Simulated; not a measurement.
# O4N4Nb4, a composed functional: a self-consistent calculation at fixed positions

Program: an electronic-structure code (development build), plane waves with its own PAW datasets. The cell is strained, with displaced atoms. It was generated, and needn't be a real material.

## Input

Lengths are in Å, energies in eV and positions fractional. Keys for the starting density, mixing and convergence are left out.

```yaml
crystal:
  lattice:
    - [5.036971, 0.001281, 0.011925]
    - [0.001297, 5.098587, 0.011976]
    - [-0.922445, 0.011923, 5.183203]
  atoms:
    - { symbol: O, position: [0.036574, 0.330708, 0.328847] }
    - { symbol: O, position: [0.951569, 0.781201, 0.120373] }
    - { symbol: O, position: [0.947941, 0.683998, 0.622888] }
    - { symbol: O, position: [0.043939, 0.166096, 0.850998] }
    - { symbol: "N", position: [0.401192, 0.755988, 0.46181] }
    - { symbol: "N", position: [0.543888, 0.247234, 0.023301] }
    - { symbol: "N", position: [0.569375, 0.272374, 0.515952] }
    - { symbol: "N", position: [0.457506, 0.729341, 0.95872] }
    - { symbol: Nb, position: [0.291964, 0.056621, 0.218384] }
    - { symbol: Nb, position: [0.689915, 0.539947, 0.284585] }
    - { symbol: Nb, position: [0.742032, 0.95038, 0.784528] }
    - { symbol: Nb, position: [0.292119, 0.466456, 0.722407] }
kpoints:
  mp_grid: { grid: [4, 4, 4], shift: [0.0, 0.0, 0.0] }
magnetization:
  spin_polarized: false
scf:
  occupations: { method: methfessel_paxton, width: 0.0152 }
  lower_state_search: "off"
hamiltonian:
  pseudopotentials: { kind: paw }
  xc: { exchange: { pbe: 0.32, slater: 0.68 }, correlation: pbesol }
basis:
  ecutwfc: 420
```

## Result

- Free energy: -21543.7429 eV per cell, -1795.3119 eV per atom (its zero depends on the PAW datasets)
- Energy extrapolated to zero smearing: -21543.7429 eV per cell
- Valence electrons: 96
- k-points at the start of the run: 36
- Spin: not polarised

Electrons near each atom are the smooth valence density's integral over a sphere (radii in Å: O 0.95, N 1.02, Nb 1.40). The spheres may overlap, only waves up to 11 Å⁻¹ are summed, and the values aren't ionic charges.

| Atom | Electrons |
|---|---|
| O 1 | 5.67 |
| O 2 | 5.67 |
| O 3 | 5.74 |
| O 4 | 5.76 |
| N 5 | 4.92 |
| N 6 | 5.00 |
| N 7 | 4.97 |
| N 8 | 5.02 |
| Nb 9 | 11.68 |
| Nb 10 | 11.88 |
| Nb 11 | 11.80 |
| Nb 12 | 11.76 |

Long-wave Fourier components of the smooth valence density, as its integral over the cell times exp(-iG·r), in electrons:

| h k l | d, Å | Re | Im |
|---|---|---|---|
| 0 0 1 | 5.185 | 0.91 | -0.49 |
| 0 1 0 | 5.098 | -2.60 | 0.84 |
| 1 0 0 | 4.961 | -4.47 | -0.04 |
| 1 0 -1 | 3.941 | 1.21 | -1.91 |
| 0 1 1 | 3.644 | 8.81 | 1.38 |
| 0 1 -1 | 3.627 | 12.8 | -2.17 |
| 1 1 0 | 3.558 | -4.92 | 1.28 |
| 1 -1 0 | 3.553 | 9.79 | -1.23 |
| 1 0 1 | 3.310 | -0.42 | 2.11 |
| 1 -1 -1 | 3.122 | 28.6 | -1.63 |
| 1 1 -1 | 3.114 | 24.3 | -2.21 |
| 1 1 1 | 2.781 | -19.9 | 3.15 |
| 1 -1 1 | 2.772 | -15.7 | 3.43 |
| 0 0 2 | 2.593 | -12.5 | 1.23 |

This state isn't known to be the ground state.
